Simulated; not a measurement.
# Nd2Bi2, a composed functional: a self-consistent calculation at fixed positions

Program: an electronic-structure code (development build), plane waves with its own PAW datasets. The cell is strained, with displaced atoms. It was generated, and needn't be a real material.

## Input

Lengths are in Å, energies in eV and positions fractional. Keys for the starting density, mixing and convergence are left out.

```yaml
crystal:
  lattice:
    - [-3.096979, 0.041981, 3.22265]
    - [3.083646, 0.139887, 3.209316]
    - [0.097906, 6.273983, 0.181868]
  atoms:
    - { symbol: Nd, position: [0.009359, 0.009473, 0.005876] }
    - { symbol: Nd, position: [0.503564, 0.489862, 0.496901] }
    - { symbol: Bi, position: [0.993508, 0.996972, 0.51088] }
    - { symbol: Bi, position: [0.497664, 0.510057, 0.999053] }
kpoints:
  mp_grid: { grid: [4, 4, 3], shift: [0.5, 0.0, 0.0] }
magnetization:
  spin_polarized: false
scf:
  occupations: { method: cold, width: 0.0675 }
  lower_state_search: "off"
hamiltonian:
  pseudopotentials: { kind: paw }
  xc: { exchange: slater, correlation: lyp }
basis:
  ecutwfc: 420
```

## Result

- Free energy: -38081.1885 eV per cell, -9520.2971 eV per atom (its zero depends on the PAW datasets)
- Energy extrapolated to zero smearing: -38081.1561 eV per cell
- Valence electrons: 58
- k-points at the start of the run: 24
- Spin: not polarised

Electrons near each atom are the smooth valence density's integral over a sphere (radii in Å: Nd 1.40, Bi 1.40). The spheres may overlap, only waves up to 11 Å⁻¹ are summed, and the values aren't ionic charges.

| Atom | Electrons |
|---|---|
| Nd 1 | 11.54 |
| Nd 2 | 11.54 |
| Bi 3 | 13.08 |
| Bi 4 | 13.08 |

Long-wave Fourier components of the smooth valence density, as its integral over the cell times exp(-iG·r), in electrons:

| h k l | d, Å | Re | Im |
|---|---|---|---|
| 0 0 1 | 6.264 | 0.02 | 0.30 |
| 1 0 0 | 4.465 | -0.02 | -0.06 |
| 0 1 0 | 4.441 | 0.02 | -0.27 |
| 0 1 1 | 3.734 | -3.05 | 0.93 |
| 1 0 1 | 3.666 | -3.03 | -0.73 |
| 1 0 -1 | 3.607 | -2.93 | -1.63 |
| 0 1 -1 | 3.521 | -2.92 | 0.00 |
| 1 1 0 | 3.212 | 31.0 | -0.44 |
| 0 0 2 | 3.132 | 30.1 | -1.27 |
| 1 -1 0 | 3.089 | 29.6 | 0.24 |
| 1 1 1 | 2.927 | -0.07 | -1.61 |
| 1 -1 -1 | 2.806 | 0.04 | 0.71 |
| 1 1 -1 | 2.794 | 0.03 | -1.94 |
| 1 -1 1 | 2.736 | -0.01 | 1.09 |

This state isn't known to be the ground state.
